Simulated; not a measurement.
# Li6Au8Pt3Al5Sb5, r2SCAN: a self-consistent calculation at fixed positions

Program: an electronic-structure code (development build), plane waves with its own PAW datasets. The cell is a stack of two films. It was generated, and needn't be a real material.

## Input

Lengths are in Å, energies in eV and positions fractional. Keys for the starting density, mixing and convergence are left out.

```yaml
crystal:
  lattice:
    - [4.613788, -0.024228, -0.019709]
    - [-2.285912, -4.013723, 0.026978]
    - [-0.135216, -0.135656, 31.480009]
  atoms:
    - { symbol: Li, position: [0.480288, 0.851759, 0.041399] }
    - { symbol: Li, position: [0.792109, 0.487562, 0.145801] }
    - { symbol: Li, position: [0.118938, 0.155744, 0.248555] }
    - { symbol: Au, position: [0.126272, 0.148947, 0.09281] }
    - { symbol: Au, position: [0.473285, 0.810634, 0.19457] }
    - { symbol: Au, position: [0.783938, 0.470744, 0.302112] }
    - { symbol: Li, position: [0.775065, 0.477686, 0.065182] }
    - { symbol: Li, position: [0.140834, 0.187053, 0.1693] }
    - { symbol: Li, position: [0.441837, 0.815586, 0.275809] }
    - { symbol: Pt, position: [0.093134, 0.139668, 0.014153] }
    - { symbol: Pt, position: [0.482151, 0.815016, 0.117712] }
    - { symbol: Pt, position: [0.770559, 0.493905, 0.222467] }
    - { symbol: Au, position: [0.38678, 0.715919, 0.440206] }
    - { symbol: Au, position: [0.698383, 0.361374, 0.577339] }
    - { symbol: Au, position: [0.04791, 0.051798, 0.703328] }
    - { symbol: Au, position: [0.367522, 0.701134, 0.840571] }
    - { symbol: Au, position: [0.711828, 0.389605, 0.976549] }
    - { symbol: Al, position: [0.388269, 0.701678, 0.336614] }
    - { symbol: Al, position: [0.731781, 0.411799, 0.475527] }
    - { symbol: Al, position: [0.073878, 0.059574, 0.606815] }
    - { symbol: Al, position: [0.394591, 0.745882, 0.740346] }
    - { symbol: Al, position: [0.721491, 0.368157, 0.874592] }
    - { symbol: Sb, position: [0.059343, 0.035759, 0.408365] }
    - { symbol: Sb, position: [0.385269, 0.727577, 0.544551] }
    - { symbol: Sb, position: [0.725682, 0.385007, 0.677013] }
    - { symbol: Sb, position: [0.07254, 0.068266, 0.804681] }
    - { symbol: Sb, position: [0.394738, 0.734651, 0.945052] }
kpoints:
  mp_grid: { grid: [5, 5, 1], shift: [0.0, 0.5, 0.5] }
magnetization:
  spin_polarized: false
scf:
  occupations: { method: fermi_dirac }
  lower_state_search: "off"
hamiltonian:
  pseudopotentials: { kind: paw }
  xc: r2scan
basis:
  ecutwfc: 500
```

## Result

- Free energy: -179347.4124 eV per cell, -6642.4968 eV per atom (its zero depends on the PAW datasets)
- Energy extrapolated to zero smearing: -179347.2357 eV per cell
- Valence electrons: 314
- k-points at the start of the run: 13
- Spin: not polarised

Electrons near each atom are the smooth valence density's integral over a sphere (radii in Å: Li 1.40, Au 1.40, Pt 1.40, Al 1.40, Sb 1.40). The spheres may overlap, only waves up to 11 Å⁻¹ are summed, and the values aren't ionic charges.

| Atom | Electrons |
|---|---|
| Li 1 | 2.92 |
| Li 2 | 2.91 |
| Li 3 | 2.65 |
| Au 4 | 18.01 |
| Au 5 | 18.05 |
| Au 6 | 17.91 |
| Li 7 | 2.69 |
| Li 8 | 2.89 |
| Li 9 | 3.09 |
| Pt 10 | 16.96 |
| Pt 11 | 17.09 |
| Pt 12 | 17.06 |
| Au 13 | 17.84 |
| Au 14 | 17.87 |
| Au 15 | 17.89 |
| Au 16 | 17.83 |
| Au 17 | 17.85 |
| Al 18 | 1.82 |
| Al 19 | 1.64 |
| Al 20 | 1.71 |
| Al 21 | 1.67 |
| Al 22 | 1.64 |
| Sb 23 | 12.96 |
| Sb 24 | 12.97 |
| Sb 25 | 13.01 |
| Sb 26 | 12.95 |
| Sb 27 | 12.91 |

Long-wave Fourier components of the smooth valence density, as its integral over the cell times exp(-iG·r), in electrons:

| h k l | d, Å | Re | Im |
|---|---|---|---|
| 0 0 1 | 31.478 | 28.6 | -19.2 |
| 0 0 2 | 15.739 | 4.44 | -27.4 |
| 0 0 3 | 10.493 | -3.09 | -2.97 |
| 0 0 4 | 7.870 | 11.8 | 10.3 |
| 0 0 5 | 6.296 | 22.9 | -8.90 |
| 0 0 6 | 5.246 | 0.03 | 1.96 |
| 0 0 7 | 4.497 | 54.5 | 58.1 |
| 0 1 0 | 4.026 | -5.23 | 10.9 |
| 1 0 0 | 4.021 | -16.2 | -2.31 |
| 0 1 1 | 3.997 | 31.0 | 6.51 |
| 1 0 -1 | 3.990 | -13.1 | -27.9 |
| 0 1 -1 | 3.989 | -2.87 | -18.5 |
| 1 0 1 | 3.987 | 14.0 | 0.35 |
| 1 -1 0 | 3.985 | -5.60 | 10.8 |

This state isn't known to be the ground state.
